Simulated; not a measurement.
# CaO, a composed functional: a self-consistent calculation at fixed positions

Program: an electronic-structure code (development build), plane waves with its own PAW datasets. The cell matches entry 1011094 of the Crystallography Open Database, at 0.972 times its volume per atom.

## Input

Lengths are in Å, energies in eV and positions fractional. Keys for the starting density, mixing and convergence are left out.

```yaml
crystal:
  lattice:
    - [0.0, 2.38289199, 2.38289199]
    - [2.38289199, 0.0, 2.38289199]
    - [2.38289199, 2.38289199, 0.0]
  atoms:
    - { symbol: Ca, position: [0.0, 0.0, 0.0] }
    - { symbol: O, position: [0.5, 0.5, 0.5] }
kpoints:
  mp_grid: { grid: [6, 6, 6], shift: [0.0, 0.0, 0.0] }
magnetization:
  spin_polarized: false
scf:
  occupations: { method: fermi_dirac }
  lower_state_search: "off"
hamiltonian:
  pseudopotentials: { kind: paw }
  xc:
    exchange: { pbe: { weight: 1.0, kappa: 0.722, mu: 0.1068 } }
    correlation: pbe
basis:
  ecutwfc: 420
```

## Result

- Free energy: -2346.5861 eV per cell, -1173.2931 eV per atom (its zero depends on the PAW datasets)
- Energy extrapolated to zero smearing: -2346.5861 eV per cell
- Valence electrons: 16
- k-points at the start of the run: 16
- Spin: not polarised

Electrons near each atom are the smooth valence density's integral over a sphere (radii in Å: Ca 1.40, O 0.95). The spheres may overlap, only waves up to 11 Å⁻¹ are summed, and the values aren't ionic charges.

| Atom | Electrons |
|---|---|
| Ca 1 | 8.71 |
| O 2 | 5.64 |

Long-wave Fourier components of the smooth valence density, as its integral over the cell times exp(-iG·r), in electrons:

| h k l | d, Å | Re | Im |
|---|---|---|---|
| 0 0 1 | 2.752 | 0.97 | 0.00 |
| 0 1 0 | 2.752 | 0.97 | 0.00 |
| 1 0 0 | 2.752 | 0.97 | 0.00 |
| 1 1 1 | 2.752 | 0.97 | 0.00 |
| 0 1 1 | 2.383 | 8.30 | 0.00 |
| 1 0 1 | 2.383 | 8.30 | 0.00 |
| 1 1 0 | 2.383 | 8.30 | 0.00 |
| 0 1 -1 | 1.685 | 4.83 | 0.00 |
| 1 0 -1 | 1.685 | 4.83 | 0.00 |
| 1 1 2 | 1.685 | 4.83 | 0.00 |
| 1 2 1 | 1.685 | 4.83 | 0.00 |
| 1 -1 0 | 1.685 | 4.83 | 0.00 |
| 2 1 1 | 1.685 | 4.83 | 0.00 |
| 0 1 2 | 1.437 | 0.21 | 0.00 |

This state isn't known to be the ground state.
